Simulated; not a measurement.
# Mg3La3Ga3, PBE: a self-consistent calculation at fixed positions

Program: an electronic-structure code (development build), plane waves with its own PAW datasets. The cell is a crystal's, with a point defect. It was generated, and needn't be a real material.

## Input

Lengths are in Å, energies in eV and positions fractional. Keys for the starting density, mixing and convergence are left out.

```yaml
crystal:
  lattice:
    - [3.606995, 6.30906, 0.024631]
    - [-3.703357, 6.364694, -0.039261]
    - [0.03894, -0.005148, 4.446844]
  atoms:
    - { symbol: Mg, position: [0.269907, 0.70559, 0.53929] }
    - { symbol: Mg, position: [0.800373, 0.974471, 0.470324] }
    - { symbol: Mg, position: [0.037785, 0.221505, 0.518598] }
    - { symbol: La, position: [0.524583, 0.474878, 0.060448] }
    - { symbol: La, position: [0.453696, 0.981096, 0.994721] }
    - { symbol: Ga, position: [0.940446, 0.598049, 0.984858] }
    - { symbol: Ga, position: [0.653255, 0.691391, 0.518111] }
    - { symbol: Ga, position: [0.315265, 0.347821, 0.466854] }
    - { symbol: La, position: [0.954494, 0.055767, 0.986671] }
kpoints:
  mp_grid: { grid: [3, 3, 4], shift: [0.0, 0.5, 0.5] }
magnetization:
  spin_polarized: false
scf:
  occupations: { method: fermi_dirac }
  lower_state_search: "off"
hamiltonian:
  pseudopotentials: { kind: paw }
  xc: pbe
basis:
  ecutwfc: 420
```

## Result

- Free energy: -35868.4772 eV per cell, -3985.3864 eV per atom (its zero depends on the PAW datasets)
- Energy extrapolated to zero smearing: -35868.3674 eV per cell
- Valence electrons: 102
- k-points at the start of the run: 18
- Spin: not polarised

Electrons near each atom are the smooth valence density's integral over a sphere (radii in Å: Mg 1.40, La 1.40, Ga 1.40). The spheres may overlap, only waves up to 11 Å⁻¹ are summed, and the values aren't ionic charges.

| Atom | Electrons |
|---|---|
| Mg 1 | 9.24 |
| Mg 2 | 9.24 |
| Mg 3 | 9.21 |
| La 4 | 8.43 |
| La 5 | 8.35 |
| Ga 6 | 11.76 |
| Ga 7 | 12.12 |
| Ga 8 | 12.07 |
| La 9 | 8.60 |

Long-wave Fourier components of the smooth valence density, as the integral over the cell of the density times exp(-iG·r), in electrons:

| h k l | d, Å | Re | Im |
|---|---|---|---|
| 0 1 0 | 6.373 | -4.56 | 6.18 |
| 1 1 0 | 6.336 | -5.11 | 0.54 |
| 1 0 0 | 6.290 | 1.60 | 1.96 |
| 0 0 1 | 4.446 | -15.5 | -0.27 |
| 1 2 0 | 3.682 | 10.5 | -2.54 |
| 0 1 -1 | 3.675 | 3.98 | 0.85 |
| 1 0 1 | 3.655 | 5.58 | 10.7 |
| 1 -1 0 | 3.654 | 17.8 | 13.7 |
| 1 1 -1 | 3.643 | -6.51 | -0.53 |
| 1 1 1 | 3.636 | 2.82 | -1.74 |
| 2 1 0 | 3.634 | 5.19 | -5.94 |
| 0 1 1 | 3.619 | -4.53 | 2.48 |
| 1 0 -1 | 3.607 | 4.63 | 3.76 |
| 0 2 0 | 3.187 | -1.26 | -10.8 |

This state isn't known to be the ground state.
